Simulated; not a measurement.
# Na8C8, r2SCAN: a self-consistent calculation at fixed positions

Program: an electronic-structure code (development build), plane waves with its own PAW datasets. The cell is a slab in vacuum. It was generated, and needn't be a real material.

## Input

Lengths are in Å, energies in eV and positions fractional. Keys for the starting density, mixing and convergence are left out.

```yaml
crystal:
  lattice:
    - [6.900454, 0.0, 0.0]
    - [0.001875, 6.924579, 0.0]
    - [0.0, 0.0, 15.998525]
  atoms:
    - { symbol: Na, position: [0.558527, 0.756262, 0.251184] }
    - { symbol: Na, position: [0.503921, 0.81227, 0.049632] }
    - { symbol: Na, position: [0.05934, 0.368053, 0.255824] }
    - { symbol: Na, position: [0.122245, 0.310631, 0.050385] }
    - { symbol: Na, position: [0.064857, 0.868418, 0.254308] }
    - { symbol: Na, position: [0.618012, 0.319428, 0.049275] }
    - { symbol: Na, position: [0.55663, 0.265032, 0.256387] }
    - { symbol: Na, position: [0.005335, 0.812882, 0.050562] }
    - { symbol: C, position: [0.871766, 0.6253, 0.356829] }
    - { symbol: C, position: [0.373227, 0.50114, 0.154206] }
    - { symbol: C, position: [0.751174, 0.499875, 0.355769] }
    - { symbol: C, position: [0.248402, 0.6241, 0.153607] }
    - { symbol: C, position: [0.745813, 0.00441, 0.153569] }
    - { symbol: C, position: [0.246378, 0.126693, 0.354301] }
    - { symbol: C, position: [0.87476, 0.124103, 0.153344] }
    - { symbol: C, position: [0.370597, 0.002685, 0.356264] }
kpoints:
  mp_grid: { grid: [3, 3, 1], shift: [0.5, 0.5, 0.0] }
magnetization:
  spin_polarized: false
scf:
  occupations: { method: fermi_dirac, width: 0.0782 }
  lower_state_search: "off"
hamiltonian:
  pseudopotentials: { kind: paw }
  xc: r2scan
basis:
  ecutwfc: 500
```

## Result

- Free energy: -13910.2145 eV per cell, -869.3884 eV per atom (its zero depends on the PAW datasets)
- Energy extrapolated to zero smearing: -13910.0922 eV per cell
- Valence electrons: 104
- k-points at the start of the run: 5
- Spin: not polarised

Electrons near each atom are the smooth valence density's integral over a sphere (radii in Å: Na 1.40, C 1.06). The spheres may overlap, only waves up to 11 Å⁻¹ are summed, and the values aren't ionic charges.

| Atom | Electrons |
|---|---|
| Na 1 | 8.23 |
| Na 2 | 8.19 |
| Na 3 | 8.23 |
| Na 4 | 8.19 |
| Na 5 | 8.23 |
| Na 6 | 8.18 |
| Na 7 | 8.23 |
| Na 8 | 8.19 |
| C 9 | 4.18 |
| C 10 | 4.29 |
| C 11 | 4.19 |
| C 12 | 4.29 |
| C 13 | 4.27 |
| C 14 | 4.16 |
| C 15 | 4.27 |
| C 16 | 4.15 |

Long-wave Fourier components of the smooth valence density, as its integral over the cell times exp(-iG·r), in electrons:

| h k l | d, Å | Re | Im |
|---|---|---|---|
| 0 0 1 | 15.998 | 31.3 | -71.7 |
| 0 0 2 | 7.999 | -15.4 | -17.3 |
| 0 1 0 | 6.925 | -0.69 | -0.05 |
| 1 0 0 | 6.901 | -0.23 | -0.70 |
| 0 1 1 | 6.355 | -0.18 | 0.88 |
| 0 1 -1 | 6.355 | -0.01 | -0.10 |
| 1 0 1 | 6.336 | -0.99 | -0.10 |
| 1 0 -1 | 6.336 | 0.22 | -0.24 |
| 0 0 3 | 5.333 | 19.8 | -3.31 |
| 0 1 2 | 5.236 | 0.89 | 0.03 |
| 0 1 -2 | 5.236 | -0.51 | 0.23 |
| 1 0 2 | 5.225 | -0.13 | 0.72 |
| 1 0 -2 | 5.225 | 0.07 | 0.08 |
| 1 1 0 | 4.888 | 0.69 | -0.59 |

This state isn't known to be the ground state.
